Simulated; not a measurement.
# Sm2B4, r2SCAN +U: a self-consistent calculation at fixed positions

Program: an electronic-structure code (development build), plane waves with its own PAW datasets. The cell matches entry 1510834 of the Crystallography Open Database, at 0.967 times its volume per atom.

## Input

Lengths are in Å, energies in eV and positions fractional. Keys for the starting density, mixing and convergence are left out.

```yaml
crystal:
  lattice:
    - [3.27304656, 0.0, 0.0]
    - [-3.27304656, 5.66907485, 0.0]
    - [0.0, 0.0, 3.97413115]
  atoms:
    - { symbol: Sm, position: [0.0, 0.0, 0.0], spin: 5.0 }
    - { symbol: Sm, position: [0.0, 0.5, 0.0], spin: 5.0 }
    - { symbol: B, position: [0.3333, 0.33335, 0.5], spin: 0.0 }
    - { symbol: B, position: [0.3333, 0.83335, 0.5], spin: 0.0 }
    - { symbol: B, position: [0.6666, 0.16665, 0.5], spin: 0.0 }
    - { symbol: B, position: [0.6666, 0.66665, 0.5], spin: 0.0 }
kpoints:
  mp_grid: { grid: [6, 3, 5], shift: [0.0, 0.0, 0.0] }
magnetization:
  spin_polarized: true
scf:
  occupations: { method: gaussian, width: 0.0659 }
hamiltonian:
  pseudopotentials: { kind: paw }
  xc: r2scan
  hubbard:
    projectors: all-electron-ortho-atomic
    sites: [{ species: Sm, l: f, u_eff: 4.24 }]
basis:
  ecutwfc: 500
```

## Result

- Free energy: -17143.1805 eV per cell, -2857.1967 eV per atom (its zero depends on the PAW datasets)
- Energy extrapolated to zero smearing: -17143.1775 eV per cell
- Valence electrons: 44
- k-points at the start of the run: 46 (the crystal's symmetry wasn't imposed)
- Spin: collinear
- Total spin moment of the cell: about 10.8 μB

Electrons near each atom are the smooth valence density's integral over a sphere (radii in Å: Sm 1.40, B 1.15). The spheres may overlap, only waves up to 11 Å⁻¹ are summed, and the values aren't ionic charges. The spin moments are the program's own, from other spheres that don't overlap.

| Atom | Electrons | Spin moment, μB |
|---|---|---|
| Sm 1 | 13.88 | 5.09 |
| Sm 2 | 13.88 | 5.09 |
| B 3 | 3.00 | -0.01 |
| B 4 | 3.00 | -0.01 |
| B 5 | 3.00 | -0.01 |
| B 6 | 3.00 | -0.01 |

Long-wave Fourier components of the smooth valence density, as its integral over the cell times exp(-iG·r), in electrons:

| h k l | d, Å | Re | Im |
|---|---|---|---|
| 0 0 1 | 3.974 | 13.8 | 0.00 |
| 1 0 0 | 2.834 | 13.6 | 0.00 |
| 1 -2 0 | 2.834 | 13.6 | 0.00 |
| 0 2 0 | 2.834 | 13.6 | 0.00 |
| 1 0 1 | 2.308 | 14.2 | 0.00 |
| 1 0 -1 | 2.308 | 14.2 | 0.00 |
| 1 -2 1 | 2.308 | 14.2 | 0.00 |
| 1 -2 -1 | 2.308 | 14.2 | 0.00 |
| 0 2 1 | 2.308 | 14.2 | 0.00 |
| 0 2 -1 | 2.308 | 14.2 | 0.00 |
| 0 0 2 | 1.987 | 11.6 | 0.00 |
| 2 -2 0 | 1.637 | 6.77 | 0.00 |
| 1 2 0 | 1.637 | 6.80 | 0.00 |
| 1 -4 0 | 1.637 | 6.80 | 0.00 |

This state isn't known to be the ground state. An open f shell has many self-consistent states, and a run often ends in a higher one.
